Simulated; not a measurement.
# PdS2, HSE06: a self-consistent calculation at fixed positions

Program: an electronic-structure code (development build), plane waves with its own PAW datasets. The cell is a known structure type with other elements put in, at an estimated volume. It was generated, and needn't be a real material.

## Input

Lengths are in Å, energies in eV and positions fractional. Keys for the starting density, mixing and convergence are left out.

```yaml
crystal:
  lattice:
    - [3.477805, 0.0, 0.0]
    - [-1.738903, 3.011868, 0.0]
    - [0.0, 0.0, 4.935922]
  atoms:
    - { symbol: Pd, position: [0.0, 0.0, 0.0], spin: 1.0 }
    - { symbol: S, position: [0.33333, 0.66667, 0.2492] }
    - { symbol: S, position: [0.66667, 0.33333, 0.7508] }
kpoints:
  mp_grid: { grid: [4, 4, 2], shift: [0, 0, 0] }
magnetization:
  spin_polarized: true
scf:
  occupations: { method: fermi_dirac, width: 0.035 }
hamiltonian:
  pseudopotentials: { kind: paw }
  xc: hse06
basis:
  ecutwfc: 420
```

## Result

The hybrid ran on the mesh above. Its free energy and density were then corrected to a 6×6×4 mesh, by adding the change that a PBE run showed between the two meshes.

- Free energy: -8780.7351 eV per cell, -2926.9117 eV per atom (its zero depends on the PAW datasets)
- Valence electrons: 30
- k-points at the start of the run: 8
- Spin: collinear
- Total spin moment of the cell: about 0.0 μB

Electrons near each atom are the smooth valence density's integral over a sphere (radii in Å: Pd 1.40, S 1.32). The spheres may overlap, only waves up to 11 Å⁻¹ are summed, and the values aren't ionic charges. The spin moments are the program's own, from other spheres that don't overlap.

| Atom | Electrons | Spin moment, μB |
|---|---|---|
| Pd 1 | 17.73 | -0.01 |
| S 2 | 5.38 | 0.01 |
| S 3 | 5.38 | 0.01 |

Long-wave Fourier components of the smooth valence density, as the integral over the cell of the density times exp(-iG·r), in electrons:

| h k l | d, Å | Re | Im |
|---|---|---|---|
| 0 0 1 | 4.936 | 15.1 | 0.00 |
| 0 1 0 | 3.012 | 9.01 | 0.00 |
| 1 0 0 | 3.012 | 9.01 | 0.00 |
| 1 -1 0 | 3.012 | 9.01 | 0.00 |
| 1 0 1 | 2.571 | 6.79 | 0.00 |
| 1 0 -1 | 2.571 | 13.3 | 0.00 |
| 0 1 1 | 2.571 | 13.3 | 0.00 |
| 0 1 -1 | 2.571 | 6.79 | 0.00 |
| 1 -1 1 | 2.571 | 13.3 | 0.00 |
| 1 -1 -1 | 2.571 | 6.79 | 0.00 |
| 0 0 2 | 2.468 | 6.34 | 0.00 |
| 0 1 2 | 1.909 | 7.40 | 0.00 |
| 0 1 -2 | 1.909 | 7.42 | 0.00 |
| 1 0 2 | 1.909 | 7.42 | 0.00 |

This state isn't known to be the ground state. The atoms' spin moments are those before the correction to the finer mesh.
